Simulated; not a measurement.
# Pb2SrAl2N, r2SCAN: a self-consistent calculation at fixed positions

Program: an electronic-structure code (development build), plane waves with its own PAW datasets. The cell is a crystal's, with a point defect. It was generated, and needn't be a real material.

## Input

Lengths are in Å, energies in eV and positions fractional. Keys for the starting density, mixing and convergence are left out.

```yaml
crystal:
  lattice:
    - [0.001506, 4.57429, -0.001197]
    - [4.575742, 0.001506, 0.000554]
    - [2.287929, 2.2894, -5.737944]
  atoms:
    - { symbol: Pb, position: [0.350662, 0.379502, 0.230995] }
    - { symbol: Pb, position: [0.629152, 0.620054, 0.76195] }
    - { symbol: Sr, position: [0.005406, 0.991733, 0.999344] }
    - { symbol: Al, position: [0.762707, 0.256992, 0.518534] }
    - { symbol: Al, position: [0.244405, 0.770572, 0.498428] }
    - { symbol: "N", position: [0.895327, 0.807239, 0.425999] }
kpoints:
  mp_grid: { grid: [4, 4, 3], shift: [0.0, 0.0, 0.5] }
magnetization:
  spin_polarized: false
scf:
  occupations: { method: cold, width: 0.0323 }
  lower_state_search: "off"
hamiltonian:
  pseudopotentials: { kind: paw }
  xc: r2scan
total_charge: -1
basis:
  ecutwfc: 500
```

## Result

- Free energy: -28848.4398 eV per cell, -4808.0733 eV per atom (its zero depends on the PAW datasets)
- Energy extrapolated to zero smearing: -28848.4394 eV per cell
- Valence electrons: 50
- k-points at the start of the run: 26
- Spin: not polarised

Electrons near each atom are the smooth valence density's integral over a sphere (radii in Å: Pb 1.40, Sr 1.40, Al 1.40, N 1.02). The spheres may overlap, only waves up to 11 Å⁻¹ are summed, and the values aren't ionic charges.

| Atom | Electrons |
|---|---|
| Pb 1 | 12.48 |
| Pb 2 | 12.72 |
| Sr 3 | 8.16 |
| Al 4 | 2.22 |
| Al 5 | 2.71 |
| N 6 | 5.13 |

Long-wave Fourier components of the smooth valence density, as its integral over the cell times exp(-iG·r), in electrons:

| h k l | d, Å | Re | Im |
|---|---|---|---|
| 0 0 1 | 5.738 | 2.00 | -1.79 |
| 0 1 0 | 4.251 | -6.52 | 4.22 |
| 0 1 1 | 4.250 | -8.12 | -4.16 |
| 1 0 1 | 4.250 | -12.2 | -5.33 |
| 1 0 0 | 4.248 | -2.88 | 1.50 |
| 1 1 1 | 3.236 | 22.3 | -0.93 |
| 1 -1 0 | 3.234 | 22.9 | -1.47 |
| 1 0 2 | 2.935 | 11.5 | 4.03 |
| 0 1 -1 | 2.935 | 10.7 | -2.20 |
| 0 1 2 | 2.934 | 10.9 | 3.52 |
| 1 0 -1 | 2.934 | 11.3 | -0.20 |
| 0 0 2 | 2.869 | -7.26 | 2.15 |
| 1 1 2 | 2.819 | 5.29 | 1.38 |
| 1 1 0 | 2.818 | 3.19 | 3.19 |

This state isn't known to be the ground state.
